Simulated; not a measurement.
# SrVO3, r2SCAN with spin-orbit coupling: a self-consistent calculation at fixed positions

Program: an electronic-structure code (development build), plane waves with its own PAW datasets. The cell is strained, with displaced atoms. It was generated, and needn't be a real material.

## Input

Lengths are in Å, energies in eV and positions fractional. Keys for the starting density, mixing and convergence are left out.

```yaml
crystal:
  lattice:
    - [3.99109, -0.037357, -0.015913]
    - [-0.037357, 3.745066, 0.083687]
    - [-0.015913, 0.083687, 3.931742]
  atoms:
    - { symbol: Sr, position: [0.991139, 0.00985, 0.992451] }
    - { symbol: V, position: [0.504081, 0.497361, 0.508518], spin: 2, spin_axis: [-0.00405, 0.02128, 0.99977] }
    - { symbol: O, position: [0.49557, 0.991941, 0.497315] }
    - { symbol: O, position: [0.016106, 0.513806, 0.503634] }
    - { symbol: O, position: [0.50234, 0.505873, 0.005923] }
kpoints:
  mp_grid: { grid: [5, 5, 5], shift: [0.5, 0.5, 0.5] }
magnetization:
  noncollinear: true
  spin_orbit: true
scf:
  occupations: { method: methfessel_paxton, width: 0.2706 }
hamiltonian:
  pseudopotentials: { kind: paw_fr }
  xc: r2scan
basis:
  ecutwfc: 500
```

## Result

- Free energy: -8179.7620 eV per cell, -1635.9524 eV per atom (its zero depends on the PAW datasets)
- Energy extrapolated to zero smearing: -8179.7627 eV per cell
- Valence electrons: 41
- k-points at the start of the run: 125
- Spin: spinor wavefunctions
- Total spin moment of the cell: about (0.0, 0.0, 1.0) μB

Electrons near each atom are the smooth valence density's integral over a sphere (radii in Å: Sr 1.40, V 1.40, O 0.95). The spheres may overlap, only waves up to 11 Å⁻¹ are summed, and the values aren't ionic charges. The spin moments are the program's own, under a smooth weight round each atom that overlaps its neighbours', so an atom can show some of a neighbour's spin and they needn't add up to the total.

| Atom | Electrons | Spin moment (x, y, z), μB |
|---|---|---|
| Sr 1 | 8.05 | 0.00, 0.00, 0.00 |
| V 2 | 13.28 | 0.00, 0.02, 0.93 |
| O 3 | 5.79 | 0.00, 0.00, 0.06 |
| O 4 | 5.73 | 0.00, 0.00, 0.10 |
| O 5 | 5.74 | 0.00, 0.00, 0.09 |

Long-wave Fourier components of the smooth valence density, as its integral over the cell times exp(-iG·r), in electrons:

| h k l | d, Å | Re | Im |
|---|---|---|---|
| 1 0 0 | 3.990 | -8.68 | 0.00 |
| 0 0 1 | 3.929 | -8.64 | 0.64 |
| 0 1 0 | 3.742 | -8.63 | 0.37 |
| 1 0 -1 | 2.810 | 7.69 | 0.55 |
| 1 0 1 | 2.789 | 7.60 | 0.78 |
| 0 1 1 | 2.771 | 7.60 | -0.79 |
| 1 -1 0 | 2.756 | 7.52 | 0.43 |
| 1 1 0 | 2.704 | 7.47 | 0.15 |
| 0 1 -1 | 2.653 | 7.18 | -0.31 |
| 1 -1 -1 | 2.297 | 7.43 | 0.23 |
| 1 1 1 | 2.255 | 7.13 | -0.20 |
| 1 -1 1 | 2.218 | 7.01 | 0.87 |
| 1 1 -1 | 2.200 | 6.88 | -0.84 |
| 2 0 0 | 1.995 | 16.9 | -0.57 |

This state isn't known to be the ground state.
